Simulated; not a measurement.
# Sm2Se6Yb2, PBE: a self-consistent calculation at fixed positions

Program: an electronic-structure code (development build), plane waves with its own PAW datasets. The cell is strained, with displaced atoms. It was generated, and needn't be a real material.

## Input

Lengths are in Å, energies in eV and positions fractional. Keys for the starting density, mixing and convergence are left out.

```yaml
crystal:
  lattice:
    - [4.027931, -0.01541, 0.060865]
    - [2.039222, -6.677821, 0.060598]
    - [-0.150862, 0.045619, -9.678013]
  atoms:
    - { symbol: Sm, position: [0.75109, 0.507039, 0.749948] }
    - { symbol: Sm, position: [0.257857, 0.501983, 0.243034] }
    - { symbol: Se, position: [0.357067, 0.295908, 0.926198] }
    - { symbol: Se, position: [0.645514, 0.712745, 0.432861] }
    - { symbol: Se, position: [0.647594, 0.697461, 0.059309] }
    - { symbol: Se, position: [0.340579, 0.294161, 0.57022] }
    - { symbol: Se, position: [0.08941, 0.828687, 0.737252] }
    - { symbol: Se, position: [0.921625, 0.171735, 0.254185] }
    - { symbol: Yb, position: [0.995711, 0.991429, 0.99973] }
    - { symbol: Yb, position: [0.002549, 0.996151, 0.493728] }
kpoints:
  mp_grid: { grid: [5, 3, 2], shift: [0.5, 0.5, 0.5] }
magnetization:
  spin_polarized: false
scf:
  occupations: { method: fermi_dirac }
  lower_state_search: "off"
hamiltonian:
  pseudopotentials: { kind: paw }
  xc: pbe
basis:
  ecutwfc: 420
```

## Result

- Free energy: -76901.1623 eV per cell, -7690.1162 eV per atom (its zero depends on the PAW datasets)
- Energy extrapolated to zero smearing: -76900.2501 eV per cell
- Valence electrons: 176
- k-points at the start of the run: 15
- Spin: not polarised

Electrons near each atom are the smooth valence density's integral over a sphere (radii in Å: Sm 1.40, Se 1.40, Yb 1.40). The spheres may overlap, only waves up to 11 Å⁻¹ are summed, and the values aren't ionic charges.

| Atom | Electrons |
|---|---|
| Sm 1 | 13.59 |
| Sm 2 | 13.57 |
| Se 3 | 15.01 |
| Se 4 | 15.04 |
| Se 5 | 15.06 |
| Se 6 | 15.00 |
| Se 7 | 15.15 |
| Se 8 | 15.14 |
| Yb 9 | 22.00 |
| Yb 10 | 22.11 |

Long-wave Fourier components of the smooth valence density, as its integral over the cell times exp(-iG·r), in electrons:

| h k l | d, Å | Re | Im |
|---|---|---|---|
| 0 0 1 | 9.674 | -0.85 | 0.67 |
| 0 1 0 | 6.670 | 13.7 | 2.42 |
| 0 1 -1 | 5.515 | 0.27 | 1.26 |
| 0 1 1 | 5.468 | -5.58 | -1.19 |
| 0 0 2 | 4.837 | 24.9 | 0.45 |
| 0 1 -2 | 3.933 | 35.9 | 0.75 |
| 0 1 2 | 3.899 | 38.8 | 5.18 |
| 1 1 0 | 3.863 | 28.1 | 0.41 |
| 1 0 0 | 3.847 | 28.5 | -0.92 |
| 1 1 -1 | 3.627 | 9.04 | 3.73 |
| 1 0 -1 | 3.608 | -10.2 | 2.78 |
| 1 1 1 | 3.548 | -8.01 | -0.91 |
| 1 0 1 | 3.542 | 6.27 | 0.69 |
| 0 2 0 | 3.335 | 1.44 | 1.76 |

This state isn't known to be the ground state.
